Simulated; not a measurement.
# YO6Ba2Nb, a composed functional: a self-consistent calculation at fixed positions

Program: an electronic-structure code (development build), plane waves with its own PAW datasets. The cell matches entry 1528502 of the Crystallography Open Database, at 0.988 times its volume per atom.

## Input

Lengths are in Å, energies in eV and positions fractional. Keys for the starting density, mixing and convergence are left out.

```yaml
crystal:
  lattice:
    - [0.0, 4.199432, 4.199432]
    - [4.199432, 0.0, 4.199432]
    - [4.199432, 4.199432, 0.0]
  atoms:
    - { symbol: "Y", position: [0.0, 0.0, 0.0] }
    - { symbol: O, position: [0.7335, 0.2665, 0.2665] }
    - { symbol: O, position: [0.2665, 0.7335, 0.2665] }
    - { symbol: O, position: [0.2665, 0.7335, 0.7335] }
    - { symbol: O, position: [0.7335, 0.2665, 0.7335] }
    - { symbol: O, position: [0.2665, 0.2665, 0.7335] }
    - { symbol: O, position: [0.7335, 0.7335, 0.2665] }
    - { symbol: Ba, position: [0.25, 0.25, 0.25] }
    - { symbol: Ba, position: [0.75, 0.75, 0.75] }
    - { symbol: Nb, position: [0.5, 0.5, 0.5] }
kpoints:
  mp_grid: { grid: [4, 4, 4], shift: [0.0, 0.0, 0.0] }
magnetization:
  spin_polarized: false
scf:
  occupations: { method: fermi_dirac }
  lower_state_search: "off"
hamiltonian:
  pseudopotentials: { kind: paw }
  xc: { exchange: { slater: 0.78, rpw86: 0.22 }, correlation: lyp }
basis:
  ecutwfc: 420
```

## Result

- Free energy: -23068.3124 eV per cell, -2306.8312 eV per atom (its zero depends on the PAW datasets)
- Energy extrapolated to zero smearing: -23068.3124 eV per cell
- Valence electrons: 80
- k-points at the start of the run: 8
- Spin: not polarised

Electrons near each atom are the smooth valence density's integral over a sphere (radii in Å: Y 1.40, O 0.95, Ba 1.40, Nb 1.40). The spheres may overlap, only waves up to 11 Å⁻¹ are summed, and the values aren't ionic charges.

| Atom | Electrons |
|---|---|
| Y 1 | 9.20 |
| O 2 | 5.70 |
| O 3 | 5.70 |
| O 4 | 5.70 |
| O 5 | 5.70 |
| O 6 | 5.70 |
| O 7 | 5.70 |
| Ba 8 | 7.34 |
| Ba 9 | 7.34 |
| Nb 10 | 12.32 |

Long-wave Fourier components of the smooth valence density, as its integral over the cell times exp(-iG·r), in electrons:

| h k l | d, Å | Re | Im |
|---|---|---|---|
| 0 0 1 | 4.849 | -5.14 | 0.00 |
| 0 1 0 | 4.849 | -5.14 | 0.00 |
| 1 0 0 | 4.849 | -5.14 | 0.00 |
| 1 1 1 | 4.849 | -5.14 | 0.00 |
| 0 1 1 | 4.199 | 15.8 | 0.00 |
| 1 0 1 | 4.199 | 15.8 | 0.00 |
| 1 1 0 | 4.199 | 15.8 | 0.00 |
| 1 2 1 | 2.969 | 9.85 | 0.00 |
| 2 1 1 | 2.969 | 9.85 | 0.00 |
| 0 1 -1 | 2.969 | 9.85 | 0.00 |
| 1 0 -1 | 2.969 | 9.85 | 0.00 |
| 1 1 2 | 2.969 | 9.85 | 0.00 |
| 1 -1 0 | 2.969 | 9.85 | 0.00 |
| 0 1 2 | 2.532 | -0.33 | 0.00 |

This state isn't known to be the ground state.
